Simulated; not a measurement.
# Hg8Ti4, r2SCAN: a self-consistent calculation at fixed positions

Program: an electronic-structure code (development build), plane waves with its own PAW datasets. The cell is a known structure type with other elements put in, then strained and with its atoms displaced. It was generated, and needn't be a real material.

## Input

Lengths are in Å, energies in eV and positions fractional. Keys for the starting density, mixing and convergence are left out.

```yaml
crystal:
  lattice:
    - [2.952368, 5.060516, -0.105134]
    - [-2.793846, 4.968994, -0.066142]
    - [-0.063216, -0.16032, 9.547867]
  atoms:
    - { symbol: Hg, position: [0.019218, 0.005231, 0.006618] }
    - { symbol: Hg, position: [0.010326, 0.9683, 0.490131] }
    - { symbol: Hg, position: [0.886809, 0.822637, 0.256465] }
    - { symbol: Hg, position: [0.188023, 0.628629, 0.7451] }
    - { symbol: Hg, position: [0.325224, 0.827753, 0.257137] }
    - { symbol: Hg, position: [0.184076, 0.155138, 0.756729] }
    - { symbol: Hg, position: [0.829876, 0.339539, 0.252585] }
    - { symbol: Hg, position: [0.639666, 0.192066, 0.752701] }
    - { symbol: Ti, position: [0.304842, 0.351969, 0.046003] }
    - { symbol: Ti, position: [0.688204, 0.683972, 0.565236] }
    - { symbol: Ti, position: [0.365377, 0.306972, 0.434549] }
    - { symbol: Ti, position: [0.652221, 0.684468, 0.953783] }
kpoints:
  mp_grid: { grid: [4, 4, 2], shift: [0.5, 0.0, 0.5] }
magnetization:
  spin_polarized: false
scf:
  occupations: { method: gaussian, width: 0.1359 }
  lower_state_search: "off"
hamiltonian:
  pseudopotentials: { kind: paw }
  xc: r2scan
basis:
  ecutwfc: 500
```

## Result

- Free energy: -120633.5716 eV per cell, -10052.7976 eV per atom (its zero depends on the PAW datasets)
- Energy extrapolated to zero smearing: -120633.4858 eV per cell
- Valence electrons: 208
- k-points at the start of the run: 16
- Spin: not polarised

Electrons near each atom are the smooth valence density's integral over a sphere (radii in Å: Hg 1.40, Ti 1.40). The spheres may overlap, only waves up to 11 Å⁻¹ are summed, and the values aren't ionic charges.

| Atom | Electrons |
|---|---|
| Hg 1 | 18.65 |
| Hg 2 | 18.71 |
| Hg 3 | 18.78 |
| Hg 4 | 18.72 |
| Hg 5 | 18.74 |
| Hg 6 | 18.66 |
| Hg 7 | 18.67 |
| Hg 8 | 18.68 |
| Ti 9 | 10.36 |
| Ti 10 | 10.32 |
| Ti 11 | 10.34 |
| Ti 12 | 10.33 |

Long-wave Fourier components of the smooth valence density, as its integral over the cell times exp(-iG·r), in electrons:

| h k l | d, Å | Re | Im |
|---|---|---|---|
| 0 0 1 | 9.543 | -0.43 | -1.95 |
| 1 0 0 | 5.052 | 29.7 | -9.81 |
| 1 1 0 | 5.011 | 30.8 | 4.58 |
| 0 1 0 | 4.917 | 26.0 | 1.89 |
| 0 0 2 | 4.772 | -36.5 | 4.96 |
| 1 0 -1 | 4.518 | -16.1 | 7.98 |
| 1 1 -1 | 4.499 | 15.8 | 2.61 |
| 1 0 1 | 4.414 | 16.6 | -14.8 |
| 0 1 -1 | 4.381 | -22.0 | -0.98 |
| 1 1 1 | 4.376 | -16.5 | -16.0 |
| 0 1 1 | 4.361 | 18.3 | -8.22 |
| 1 0 -2 | 3.518 | 1.02 | 5.40 |
| 1 1 -2 | 3.515 | -1.70 | -4.45 |
| 0 1 -2 | 3.434 | 5.17 | 0.49 |

This state isn't known to be the ground state.
